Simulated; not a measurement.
# AsSi2, a composed functional: a self-consistent calculation at fixed positions

Program: an electronic-structure code (development build), plane waves with its own PAW datasets. The cell is a known structure type with other elements put in, at an estimated volume. It was generated, and needn't be a real material.

## Input

Lengths are in Å, energies in eV and positions fractional. Keys for the starting density, mixing and convergence are left out.

```yaml
crystal:
  lattice:
    - [0.0, 2.882644, 2.882644]
    - [2.882644, 0.0, 2.882644]
    - [2.882644, 2.882644, 0.0]
  atoms:
    - { symbol: As, position: [0.0, 0.0, 0.0] }
    - { symbol: Si, position: [0.25, 0.25, 0.25] }
    - { symbol: Si, position: [0.75, 0.75, 0.75] }
kpoints:
  mp_grid: { grid: [3, 3, 3], shift: [0, 0, 0] }
magnetization:
  spin_polarized: false
scf:
  occupations: { method: fermi_dirac }
hamiltonian:
  pseudopotentials: { kind: paw }
  xc:
    exchange: hjs_pbesol
    correlation: pbesol
    exx: { coeff: 0.295, omega: 0.219 }
basis:
  ecutwfc: 420
```

## Result

The hybrid ran on the mesh above. Its free energy and density were then corrected to a 5×5×5 mesh, by adding the change that a PBEsol run showed between the two meshes.

- Free energy: -6079.9730 eV per cell, -2026.6577 eV per atom (its zero depends on the PAW datasets)
- Valence electrons: 23
- k-points at the start of the run: 4
- Spin: not polarised

Electrons near each atom are the smooth valence density's integral over a sphere (radii in Å: As 1.40, Si 1.40). The spheres may overlap, only waves up to 11 Å⁻¹ are summed, and the values aren't ionic charges.

| Atom | Electrons |
|---|---|
| As 1 | 14.56 |
| Si 2 | 3.44 |
| Si 3 | 3.44 |

Long-wave Fourier components of the smooth valence density, as its integral over the cell times exp(-iG·r), in electrons:

| h k l | d, Å | Re | Im |
|---|---|---|---|
| 0 0 1 | 3.329 | 10.7 | 0.00 |
| 0 1 0 | 3.329 | 10.7 | 0.00 |
| 1 0 0 | 3.329 | 10.7 | 0.00 |
| 1 1 1 | 3.329 | 10.7 | 0.00 |
| 0 1 1 | 2.883 | 7.93 | 0.00 |
| 1 0 1 | 2.883 | 7.93 | 0.00 |
| 1 1 0 | 2.883 | 7.93 | 0.00 |
| 0 1 -1 | 2.038 | 7.40 | 0.00 |
| 1 0 -1 | 2.038 | 7.40 | 0.00 |
| 1 1 2 | 2.038 | 7.40 | 0.00 |
| 1 -1 0 | 2.038 | 7.40 | 0.00 |
| 1 2 1 | 2.038 | 7.40 | 0.00 |
| 2 1 1 | 2.038 | 7.40 | 0.00 |
| 1 1 -1 | 1.738 | 6.05 | 0.00 |

This state isn't known to be the ground state.
